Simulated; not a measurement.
# Ca12O12, PBEsol +U: a self-consistent calculation at fixed positions

Program: an electronic-structure code (development build), plane waves with its own PAW datasets. The cell is a crystal's, with a point defect. It was generated, and needn't be a real material.

## Input

Lengths are in Å, energies in eV and positions fractional. Keys for the starting density, mixing and convergence are left out.

```yaml
crystal:
  lattice:
    - [0.0, 4.83834667, 4.83834667]
    - [4.83834667, 0.0, 4.83834667]
    - [7.25752, 7.25752, 0.0]
  atoms:
    - { symbol: Ca, position: [0.0, 0.0, 0.0] }
    - { symbol: Ca, position: [0.0, 0.0, 0.333333333] }
    - { symbol: Ca, position: [0.008069209, 0.008069209, 0.661287194] }
    - { symbol: Ca, position: [0.008069209, 0.491930791, 0.005379472] }
    - { symbol: Ca, position: [0.0, 0.5, 0.333333333] }
    - { symbol: Ca, position: [0.008069209, 0.491930791, 0.661287194] }
    - { symbol: Ca, position: [0.491930791, 0.008069209, 0.005379472] }
    - { symbol: Ca, position: [0.5, 0.0, 0.333333333] }
    - { symbol: Ca, position: [0.491930791, 0.008069209, 0.661287194] }
    - { symbol: Ca, position: [0.491930791, 0.491930791, 0.005379472] }
    - { symbol: Ca, position: [0.5, 0.5, 0.333333333] }
    - { symbol: Ca, position: [0.5, 0.5, 0.666666667] }
    - { symbol: O, position: [0.25, 0.25, 0.166666667] }
    - { symbol: O, position: [0.25, 0.25, 0.5] }
    - { symbol: O, position: [0.25, 0.25, 0.833333333] }
    - { symbol: O, position: [0.25, 0.75, 0.166666667] }
    - { symbol: O, position: [0.25, 0.75, 0.5] }
    - { symbol: O, position: [0.25, 0.75, 0.833333333] }
    - { symbol: O, position: [0.75, 0.25, 0.166666667] }
    - { symbol: O, position: [0.75, 0.25, 0.5] }
    - { symbol: O, position: [0.75, 0.25, 0.833333333] }
    - { symbol: O, position: [0.75, 0.75, 0.166666667] }
    - { symbol: O, position: [0.75, 0.75, 0.5] }
    - { symbol: O, position: [0.75, 0.75, 0.833333333], spin: 1.0 }
kpoints:
  mp_grid: { grid: [3, 3, 2], shift: [0.0, 0.0, 0.0] }
magnetization:
  spin_polarized: true
scf:
  occupations: { method: gaussian, width: 0.0659 }
hamiltonian:
  pseudopotentials: { kind: paw }
  xc: pbesol
  hubbard:
    projectors: all-electron-ortho-atomic
    sites: [{ species: O, l: p, u_eff: 7.6 }]
basis:
  ecutwfc: 420
total_charge: 1
```

## Result

- Free energy: -28282.7699 eV per cell, -1178.4487 eV per atom (its zero depends on the PAW datasets)
- Energy extrapolated to zero smearing: -28282.7699 eV per cell
- Valence electrons: 191
- k-points at the start of the run: 8
- Spin: collinear
- Total spin moment of the cell: about 1.0 μB

Electrons near each atom are the smooth valence density's integral over a sphere (radii in Å: Ca 1.40, O 0.95). The spheres may overlap, only waves up to 11 Å⁻¹ are summed, and the values aren't ionic charges. The spin moments are the program's own, from other spheres that don't overlap.

| Atom | Electrons | Spin moment, μB |
|---|---|---|
| Ca 1 | 8.56 | 0.00 |
| Ca 2 | 8.56 | 0.00 |
| Ca 3 | 8.56 | 0.00 |
| Ca 4 | 8.56 | 0.00 |
| Ca 5 | 8.56 | 0.00 |
| Ca 6 | 8.56 | 0.00 |
| Ca 7 | 8.56 | 0.00 |
| Ca 8 | 8.56 | 0.00 |
| Ca 9 | 8.56 | 0.00 |
| Ca 10 | 8.56 | 0.00 |
| Ca 11 | 8.56 | 0.00 |
| Ca 12 | 8.56 | 0.00 |
| O 13 | 5.75 | 0.00 |
| O 14 | 5.75 | 0.00 |
| O 15 | 5.73 | 0.00 |
| O 16 | 5.72 | 0.00 |
| O 17 | 5.72 | 0.00 |
| O 18 | 5.73 | 0.00 |
| O 19 | 5.72 | 0.00 |
| O 20 | 5.72 | 0.00 |
| O 21 | 5.73 | 0.00 |
| O 22 | 5.72 | 0.00 |
| O 23 | 5.72 | 0.00 |
| O 24 | 5.46 | 0.88 |

Long-wave Fourier components of the smooth valence density, as its integral over the cell times exp(-iG·r), in electrons:

| h k l | d, Å | Re | Im |
|---|---|---|---|
| 0 0 1 | 8.380 | -0.92 | -1.60 |
| 1 1 1 | 5.926 | 1.12 | 1.95 |
| 0 1 0 | 5.587 | 0.00 | -2.77 |
| 1 0 0 | 5.587 | 0.00 | -2.77 |
| 0 1 1 | 5.587 | 1.13 | -0.65 |
| 1 0 1 | 5.587 | 1.13 | -0.65 |
| 1 1 0 | 4.838 | 0.40 | 0.00 |
| 1 1 2 | 4.838 | -1.25 | 2.17 |
| 0 0 2 | 4.190 | 1.34 | -2.32 |
| 1 0 -1 | 4.065 | -1.33 | -0.77 |
| 0 1 -1 | 4.065 | -1.33 | -0.77 |
| 0 1 2 | 4.065 | -0.24 | -0.14 |
| 1 0 2 | 4.065 | -0.24 | -0.14 |
| 1 -1 0 | 3.421 | -0.27 | 0.00 |

This state isn't known to be the ground state.
